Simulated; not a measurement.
# Sb2Li2O6, a composed functional: a self-consistent calculation at fixed positions

Program: an electronic-structure code (development build), plane waves with its own PAW datasets. The cell is a known structure type with other elements put in, at an estimated volume, with no exact symmetry. It was generated, and needn't be a real material.

## Input

Lengths are in Å, energies in eV and positions fractional. Keys for the starting density, mixing and convergence are left out.

```yaml
crystal:
  lattice:
    - [2.44471977, 4.43339321, 0.00054423]
    - [-2.39008787, 4.40185067, -0.07117743]
    - [0.05244695, -2.98525574, 5.04720437]
  atoms:
    - { symbol: Sb, position: [0.333833, 0.340754, 0.014076] }
    - { symbol: Sb, position: [0.652271, 0.659803, 0.981451] }
    - { symbol: Li, position: [0.146782, 0.135293, 0.422643] }
    - { symbol: Li, position: [0.863738, 0.867826, 0.58306] }
    - { symbol: O, position: [0.290686, 0.556163, 0.789036] }
    - { symbol: O, position: [0.930701, 0.296452, 0.784521] }
    - { symbol: O, position: [0.546146, 0.939199, 0.778924] }
    - { symbol: O, position: [0.700705, 0.443984, 0.216391] }
    - { symbol: O, position: [0.055446, 0.697885, 0.210995] }
    - { symbol: O, position: [0.453263, 0.071961, 0.224531] }
kpoints:
  mp_grid: { grid: [5, 5, 4], shift: [0.5, 0.0, 0.5] }
magnetization:
  spin_polarized: false
scf:
  occupations: { method: methfessel_paxton, width: 0.0103 }
  lower_state_search: "off"
hamiltonian:
  pseudopotentials: { kind: paw }
  xc: { exchange: b88, correlation: pbe }
basis:
  ecutwfc: 420
```

## Result

- Free energy: -16831.2506 eV per cell, -1683.1251 eV per atom (its zero depends on the PAW datasets)
- Energy extrapolated to zero smearing: -16831.2506 eV per cell
- Valence electrons: 72
- k-points at the start of the run: 50
- Spin: not polarised

Electrons near each atom are the smooth valence density's integral over a sphere (radii in Å: Sb 1.40, Li 1.40, O 0.95). The spheres may overlap, only waves up to 11 Å⁻¹ are summed, and the values aren't ionic charges.

| Atom | Electrons |
|---|---|
| Sb 1 | 14.88 |
| Sb 2 | 14.77 |
| Li 3 | 2.84 |
| Li 4 | 2.92 |
| O 5 | 5.88 |
| O 6 | 5.92 |
| O 7 | 5.87 |
| O 8 | 5.84 |
| O 9 | 5.93 |
| O 10 | 5.88 |

Long-wave Fourier components of the smooth valence density, as its integral over the cell times exp(-iG·r), in electrons:

| h k l | d, Å | Re | Im |
|---|---|---|---|
| 0 0 1 | 5.022 | 26.2 | 0.35 |
| 1 1 -1 | 4.257 | -11.8 | -0.35 |
| 1 0 0 | 4.122 | -12.1 | -0.25 |
| 0 1 0 | 4.026 | -11.9 | -0.40 |
| 1 1 0 | 3.783 | -12.4 | 0.22 |
| 0 1 -1 | 3.732 | -13.2 | -0.03 |
| 1 0 -1 | 3.682 | -12.7 | -0.52 |
| 1 1 -2 | 2.889 | -11.6 | -0.46 |
| 1 0 1 | 2.848 | -11.4 | -0.40 |
| 0 1 1 | 2.764 | -12.9 | 0.38 |
| 2 1 -1 | 2.529 | 7.34 | -0.04 |
| 0 0 2 | 2.511 | -5.04 | 0.55 |
| 1 2 -1 | 2.500 | 7.39 | 0.33 |
| 0 1 -2 | 2.491 | -5.38 | 0.49 |

This state isn't known to be the ground state.
